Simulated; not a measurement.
# Bi4Th2, a composed functional: a self-consistent calculation at fixed positions

Program: an electronic-structure code (development build), plane waves with its own PAW datasets. The cell is strained, with displaced atoms. It was generated, and needn't be a real material.

## Input

Lengths are in Å, energies in eV and positions fractional. Keys for the starting density, mixing and convergence are left out.

```yaml
crystal:
  lattice:
    - [4.516035, 0.15458, 0.006856]
    - [0.15458, 4.435723, 0.038608]
    - [0.014192, 0.079915, 9.278556]
  atoms:
    - { symbol: Bi, position: [0.006431, 0.988561, 0.00911] }
    - { symbol: Bi, position: [0.508627, 0.561975, 0.997294] }
    - { symbol: Bi, position: [0.529959, 0.039973, 0.645513] }
    - { symbol: Bi, position: [0.9296, 0.479847, 0.367579] }
    - { symbol: Th, position: [0.461617, 0.041334, 0.24609] }
    - { symbol: Th, position: [0.994098, 0.47719, 0.736422] }
kpoints:
  mp_grid: { grid: [4, 4, 2], shift: [0.5, 0.5, 0.0] }
magnetization:
  spin_polarized: false
scf:
  occupations: { method: fermi_dirac, width: 0.1382 }
  lower_state_search: "off"
hamiltonian:
  pseudopotentials: { kind: paw }
  xc: { exchange: { rpw86: 0.51, rpbe: 0.49 }, correlation: pbe }
basis:
  ecutwfc: 420
```

## Result

- Free energy: -76376.5269 eV per cell, -12729.4212 eV per atom (its zero depends on the PAW datasets)
- Energy extrapolated to zero smearing: -76376.4306 eV per cell
- Valence electrons: 84
- k-points at the start of the run: 16
- Spin: not polarised

Electrons near each atom are the smooth valence density's integral over a sphere (radii in Å: Bi 1.40, Th 1.40). The spheres may overlap, only waves up to 11 Å⁻¹ are summed, and the values aren't ionic charges.

| Atom | Electrons |
|---|---|
| Bi 1 | 13.08 |
| Bi 2 | 13.07 |
| Bi 3 | 13.02 |
| Bi 4 | 12.98 |
| Th 5 | 8.58 |
| Th 6 | 8.56 |

Long-wave Fourier components of the smooth valence density, as the integral over the cell of the density times exp(-iG·r), in electrons:

| h k l | d, Å | Re | Im |
|---|---|---|---|
| 0 0 1 | 9.277 | 9.22 | 0.13 |
| 0 0 2 | 4.639 | 4.15 | -2.16 |
| 1 0 0 | 4.508 | -0.67 | 5.58 |
| 0 1 0 | 4.427 | 0.38 | -1.94 |
| 1 0 1 | 4.058 | -0.80 | -7.76 |
| 1 0 -1 | 4.051 | -0.80 | -0.41 |
| 0 1 1 | 4.023 | 2.56 | 9.91 |
| 0 1 -1 | 3.969 | 1.81 | 4.09 |
| 1 1 0 | 3.274 | -7.44 | -5.18 |
| 1 0 2 | 3.236 | -0.91 | 14.4 |
| 0 1 2 | 3.231 | -1.89 | -11.0 |
| 1 0 -2 | 3.229 | 3.53 | -14.0 |
| 0 1 -2 | 3.176 | 0.46 | 23.1 |
| 1 1 1 | 3.101 | 19.8 | -3.40 |

This state isn't known to be the ground state.
